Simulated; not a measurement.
# Pt8Mo4, PBE: a self-consistent calculation at fixed positions

Program: an electronic-structure code (development build), plane waves with its own PAW datasets. The cell is disordered. It was generated, and needn't be a real material.

## Input

Lengths are in Å, energies in eV and positions fractional. Keys for the starting density, mixing and convergence are left out.

```yaml
crystal:
  lattice:
    - [6.336928, -0.843387, 0.82432]
    - [-0.857841, 5.843776, 0.279288]
    - [0.84661, 0.229172, 5.439541]
  atoms:
    - { symbol: Pt, position: [0.810546, 0.782374, 0.239418] }
    - { symbol: Pt, position: [0.195237, 0.96588, 0.344763] }
    - { symbol: Pt, position: [0.830104, 0.430175, 0.469415] }
    - { symbol: Pt, position: [0.679819, 0.396993, 0.061884] }
    - { symbol: Pt, position: [0.247026, 0.59605, 0.283226] }
    - { symbol: Pt, position: [0.835493, 0.033088, 0.562891] }
    - { symbol: Pt, position: [0.013857, 0.330869, 0.778567] }
    - { symbol: Pt, position: [0.598022, 0.633747, 0.733855] }
    - { symbol: Mo, position: [0.411344, 0.949931, 0.789186] }
    - { symbol: Mo, position: [0.4051, 0.324086, 0.502588] }
    - { symbol: Mo, position: [0.284644, 0.290103, 0.006147] }
    - { symbol: Mo, position: [0.99352, 0.753193, 0.784275] }
kpoints:
  mp_grid: { grid: [3, 3, 4], shift: [0.5, 0.5, 0.0] }
magnetization:
  spin_polarized: false
scf:
  occupations: { method: fermi_dirac }
  lower_state_search: "off"
hamiltonian:
  pseudopotentials: { kind: paw }
  xc: pbe
basis:
  ecutwfc: 420
```

## Result

- Free energy: -119997.2442 eV per cell, -9999.7704 eV per atom (its zero depends on the PAW datasets)
- Energy extrapolated to zero smearing: -119997.0683 eV per cell
- Valence electrons: 200
- k-points at the start of the run: 19
- Spin: not polarised

Electrons near each atom are the smooth valence density's integral over a sphere (radii in Å: Pt 1.40, Mo 1.40). The spheres may overlap, only waves up to 11 Å⁻¹ are summed, and the values aren't ionic charges.

| Atom | Electrons |
|---|---|
| Pt 1 | 17.40 |
| Pt 2 | 17.65 |
| Pt 3 | 17.78 |
| Pt 4 | 17.51 |
| Pt 5 | 17.41 |
| Pt 6 | 17.85 |
| Pt 7 | 17.63 |
| Pt 8 | 17.83 |
| Mo 9 | 12.79 |
| Mo 10 | 13.13 |
| Mo 11 | 13.21 |
| Mo 12 | 13.09 |

Long-wave Fourier components of the smooth valence density, as its integral over the cell times exp(-iG·r), in electrons:

| h k l | d, Å | Re | Im |
|---|---|---|---|
| 1 0 0 | 5.926 | 12.5 | 9.16 |
| 0 1 0 | 5.637 | -20.3 | -0.31 |
| 0 0 1 | 5.244 | -19.0 | 6.47 |
| 1 -1 0 | 4.865 | 16.4 | -16.1 |
| 1 0 1 | 4.689 | -23.0 | -8.86 |
| 0 1 1 | 4.160 | -2.35 | 0.08 |
| 1 -1 1 | 3.798 | -14.2 | -9.80 |
| 1 1 0 | 3.589 | 0.90 | -9.79 |
| 0 1 -1 | 3.583 | -18.5 | -4.82 |
| 1 0 -1 | 3.446 | 0.14 | -4.21 |
| 1 1 1 | 3.438 | 8.02 | -15.6 |
| 1 -1 -1 | 3.372 | 17.5 | -3.12 |
| 2 -1 0 | 3.015 | -6.93 | 14.8 |
| 2 0 1 | 2.994 | 5.64 | 29.7 |

This state isn't known to be the ground state.
